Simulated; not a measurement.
# Zn13Ni, PBE: a self-consistent calculation at fixed positions

Program: an electronic-structure code (development build), plane waves with its own PAW datasets. The cell is a known structure type with other elements put in, then strained and with its atoms displaced. It was generated, and needn't be a real material.

## Input

Lengths are in Å, energies in eV and positions fractional. Keys for the starting density, mixing and convergence are left out.

```yaml
crystal:
  lattice:
    - [3.613152, 3.615554, 3.634712]
    - [3.801677, -4.056331, 3.877281]
    - [2.949448, 0.053931, -3.687413]
  atoms:
    - { symbol: Zn, position: [0.393406, 0.769888, 0.352948] }
    - { symbol: Zn, position: [0.222998, 0.62295, 0.65802] }
    - { symbol: Zn, position: [0.629325, 0.22605, 0.66664] }
    - { symbol: Zn, position: [0.79292, 0.378791, 0.31686] }
    - { symbol: Ni, position: [0.040273, 0.983359, 0.517115] }
    - { symbol: Zn, position: [0.372285, 0.993079, 0.814919] }
    - { symbol: Zn, position: [0.003002, 0.641485, 0.195218] }
    - { symbol: Zn, position: [0.646097, 0.021927, 0.215193] }
    - { symbol: Zn, position: [0.015003, 0.350307, 0.80936] }
    - { symbol: Zn, position: [0.208297, 0.207761, 0.32965] }
    - { symbol: Zn, position: [0.778723, 0.773927, 0.649647] }
    - { symbol: Zn, position: [0.62043, 0.614349, 0.931722] }
    - { symbol: Zn, position: [0.395887, 0.377948, 0.082268] }
    - { symbol: Zn, position: [0.015905, 0.012109, 0.010799] }
kpoints:
  mp_grid: { grid: [3, 3, 4], shift: [0.5, 0.5, 0.0] }
magnetization:
  spin_polarized: false
scf:
  occupations: { method: fermi_dirac }
  lower_state_search: "off"
hamiltonian:
  pseudopotentials: { kind: paw }
  xc: pbe
basis:
  ecutwfc: 420
```

## Result

- Free energy: -48986.4856 eV per cell, -3499.0347 eV per atom (its zero depends on the PAW datasets)
- Energy extrapolated to zero smearing: -48986.4387 eV per cell
- Valence electrons: 174
- k-points at the start of the run: 19
- Spin: not polarised

Electrons near each atom are the smooth valence density's integral over a sphere (radii in Å: Zn 1.40, Ni 1.38). The spheres may overlap, only waves up to 11 Å⁻¹ are summed, and the values aren't ionic charges.

| Atom | Electrons |
|---|---|
| Zn 1 | 11.48 |
| Zn 2 | 11.46 |
| Zn 3 | 11.38 |
| Zn 4 | 11.45 |
| Ni 5 | 18.00 |
| Zn 6 | 11.56 |
| Zn 7 | 11.47 |
| Zn 8 | 11.49 |
| Zn 9 | 11.50 |
| Zn 10 | 11.63 |
| Zn 11 | 11.50 |
| Zn 12 | 11.62 |
| Zn 13 | 11.58 |
| Zn 14 | 11.66 |

Long-wave Fourier components of the smooth valence density, as its integral over the cell times exp(-iG·r), in electrons:

| h k l | d, Å | Re | Im |
|---|---|---|---|
| 0 1 0 | 6.424 | 11.7 | -0.45 |
| 1 0 0 | 5.954 | 11.5 | -3.73 |
| 1 1 0 | 5.229 | 7.32 | -5.82 |
| 0 0 1 | 4.689 | -6.02 | -1.26 |
| 0 1 -1 | 3.942 | -8.00 | -7.06 |
| 1 -1 0 | 3.826 | 6.57 | -4.29 |
| 1 0 -1 | 3.791 | -10.4 | 2.87 |
| 1 1 -1 | 3.712 | -15.6 | -0.75 |
| 0 1 1 | 3.650 | -18.0 | -4.58 |
| 1 0 1 | 3.585 | -12.2 | 2.36 |
| 1 1 1 | 3.306 | -9.09 | 0.38 |
| 1 2 0 | 3.272 | 8.73 | -2.82 |
| 0 2 0 | 3.212 | 4.51 | -2.45 |
| 2 1 0 | 3.081 | 4.28 | -7.86 |

This state isn't known to be the ground state.
